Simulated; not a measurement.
# BaGd2CoO5, a composed functional: a self-consistent calculation at fixed positions

Program: an electronic-structure code (development build), plane waves with its own PAW datasets. The cell is strained, with displaced atoms. It was generated, and needn't be a real material.

## Input

Lengths are in Å, energies in eV and positions fractional. Keys for the starting density, mixing and convergence are left out.

```yaml
crystal:
  lattice:
    - [0.027925, 5.768707, 0.018338]
    - [3.733019, 0.017965, -0.016572]
    - [1.906011, 2.875154, -5.669018]
  atoms:
    - { symbol: Ba, position: [0.99322, 0.004949, 0.030887] }
    - { symbol: Gd, position: [0.696013, 0.222509, 0.602328] }
    - { symbol: Gd, position: [0.288713, 0.825482, 0.367861] }
    - { symbol: Co, position: [0.481184, 0.509496, 0.013272] }
    - { symbol: O, position: [0.472198, 0.983522, 0.017987] }
    - { symbol: O, position: [0.086994, 0.341904, 0.336084] }
    - { symbol: O, position: [0.595847, 0.372625, 0.302197] }
    - { symbol: O, position: [0.888229, 0.606011, 0.719238] }
    - { symbol: O, position: [0.368792, 0.677792, 0.712019] }
kpoints:
  mp_grid: { grid: [4, 5, 3], shift: [0.0, 0.0, 0.0] }
magnetization:
  spin_polarized: false
scf:
  occupations: { method: tetrahedron }
  lower_state_search: "off"
hamiltonian:
  pseudopotentials: { kind: paw }
  xc: { exchange: { rpw86: 0.33, rpbe: 0.67 }, correlation: lyp }
basis:
  ecutwfc: 420
```

## Result

- Free energy: -32663.9118 eV per cell, -3629.3235 eV per atom (its zero depends on the PAW datasets)
- Valence electrons: 93
- k-points at the start of the run: 31
- Spin: not polarised

Electrons near each atom are the smooth valence density's integral over a sphere (radii in Å: Ba 1.40, Gd 1.40, Co 1.39, O 0.95). The spheres may overlap, only waves up to 11 Å⁻¹ are summed, and the values aren't ionic charges.

| Atom | Electrons |
|---|---|
| Ba 1 | 7.41 |
| Gd 2 | 16.06 |
| Gd 3 | 16.28 |
| Co 4 | 17.20 |
| O 5 | 5.92 |
| O 6 | 5.77 |
| O 7 | 5.68 |
| O 8 | 5.64 |
| O 9 | 5.61 |

Long-wave Fourier components of the smooth valence density, as its integral over the cell times exp(-iG·r), in electrons:

| h k l | d, Å | Re | Im |
|---|---|---|---|
| 0 0 1 | 5.670 | -1.43 | -4.43 |
| 1 0 0 | 5.155 | -21.5 | -3.12 |
| 1 0 1 | 5.128 | -26.3 | -2.07 |
| 0 1 1 | 3.555 | -5.05 | 1.62 |
| 0 1 0 | 3.536 | -8.92 | -0.15 |
| 1 0 -1 | 3.171 | 3.94 | -3.91 |
| 1 0 2 | 3.152 | 6.65 | 4.94 |
| 1 1 1 | 3.148 | -8.78 | -1.44 |
| 1 -1 0 | 3.120 | -11.8 | -2.28 |
| 2 0 1 | 2.884 | 21.8 | 5.01 |
| 0 0 2 | 2.835 | 7.51 | -0.98 |
| 1 1 2 | 2.757 | 22.4 | -1.17 |
| 1 1 0 | 2.747 | 26.8 | -4.49 |
| 1 -1 -1 | 2.746 | 25.4 | 6.57 |

This state isn't known to be the ground state.
